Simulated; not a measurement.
# Br2F6Rb2As2, r2SCAN with spin-orbit coupling: a self-consistent calculation at fixed positions

Program: an electronic-structure code (development build), plane waves with its own PAW datasets. The cell is a known structure type with other elements put in, then strained and with its atoms displaced. It was generated, and needn't be a real material.

## Input

Lengths are in Å, energies in eV and positions fractional. Keys for the starting density, mixing and convergence are left out.

```yaml
crystal:
  lattice:
    - [7.487549, 0.013488, -0.127215]
    - [-1.012725, 4.335271, 0.138382]
    - [-3.084961, -2.199679, 7.956352]
  atoms:
    - { symbol: Br, position: [0.759761, 0.396071, 0.054582] }
    - { symbol: Br, position: [0.221951, 0.574342, 0.910573] }
    - { symbol: F, position: [0.410905, 0.364954, 0.301219] }
    - { symbol: F, position: [0.573097, 0.585884, 0.67856] }
    - { symbol: Rb, position: [0.695396, 0.981689, 0.368588] }
    - { symbol: Rb, position: [0.321413, 0.020746, 0.658556] }
    - { symbol: As, position: [0.176204, 0.326141, 0.217494] }
    - { symbol: As, position: [0.843732, 0.712396, 0.7922] }
    - { symbol: F, position: [0.122798, 0.262836, 0.40592] }
    - { symbol: F, position: [0.853802, 0.711365, 0.572897] }
    - { symbol: F, position: [0.216611, 0.818116, 0.295143] }
    - { symbol: F, position: [0.770191, 0.239782, 0.694619] }
kpoints:
  mp_grid: { grid: [3, 4, 3], shift: [0.0, 0.5, 0.0] }
magnetization:
  noncollinear: true
  spin_orbit: true
scf:
  occupations: { method: fermi_dirac }
hamiltonian:
  pseudopotentials: { kind: paw_fr }
  xc: r2scan
basis:
  ecutwfc: 500
```

## Result

- Free energy: -26715.0580 eV per cell, -2226.2548 eV per atom (its zero depends on the PAW datasets)
- Energy extrapolated to zero smearing: -26715.0580 eV per cell
- Valence electrons: 104
- k-points at the start of the run: 18
- Spin: spinor wavefunctions, with every site's spin moment under 0.01 μB

Electrons near each atom are the smooth valence density's integral over a sphere (radii in Å: Br 1.40, F 0.96, Rb 1.40, As 1.40). The spheres may overlap, only waves up to 11 Å⁻¹ are summed, and the values aren't ionic charges.

| Atom | Electrons |
|---|---|
| Br 1 | 6.06 |
| Br 2 | 6.07 |
| F 3 | 6.90 |
| F 4 | 6.76 |
| Rb 5 | 7.49 |
| Rb 6 | 7.47 |
| As 7 | 14.98 |
| As 8 | 14.04 |
| F 9 | 6.72 |
| F 10 | 6.72 |
| F 11 | 6.67 |
| F 12 | 6.70 |

Long-wave Fourier components of the smooth valence density, as its integral over the cell times exp(-iG·r), in electrons:

| h k l | d, Å | Re | Im |
|---|---|---|---|
| 0 0 1 | 7.961 | -12.9 | 0.68 |
| 1 0 0 | 6.651 | 8.61 | -0.20 |
| 1 0 -1 | 6.612 | 33.9 | -0.83 |
| 1 0 1 | 4.307 | -26.2 | -2.03 |
| 1 0 -2 | 4.276 | -5.61 | 2.57 |
| 0 1 0 | 4.212 | -12.5 | -1.98 |
| 1 -1 0 | 4.165 | 14.6 | -2.65 |
| 0 1 -1 | 4.159 | 12.7 | 1.46 |
| 0 0 2 | 3.981 | -30.0 | 1.80 |
| 1 -1 -1 | 3.720 | -26.8 | 1.58 |
| 1 -1 1 | 3.661 | 12.6 | -1.25 |
| 2 0 -1 | 3.647 | 21.2 | -1.26 |
| 1 1 -1 | 3.405 | -2.02 | 0.13 |
| 0 1 1 | 3.400 | -30.1 | -0.70 |

This state isn't known to be the ground state.
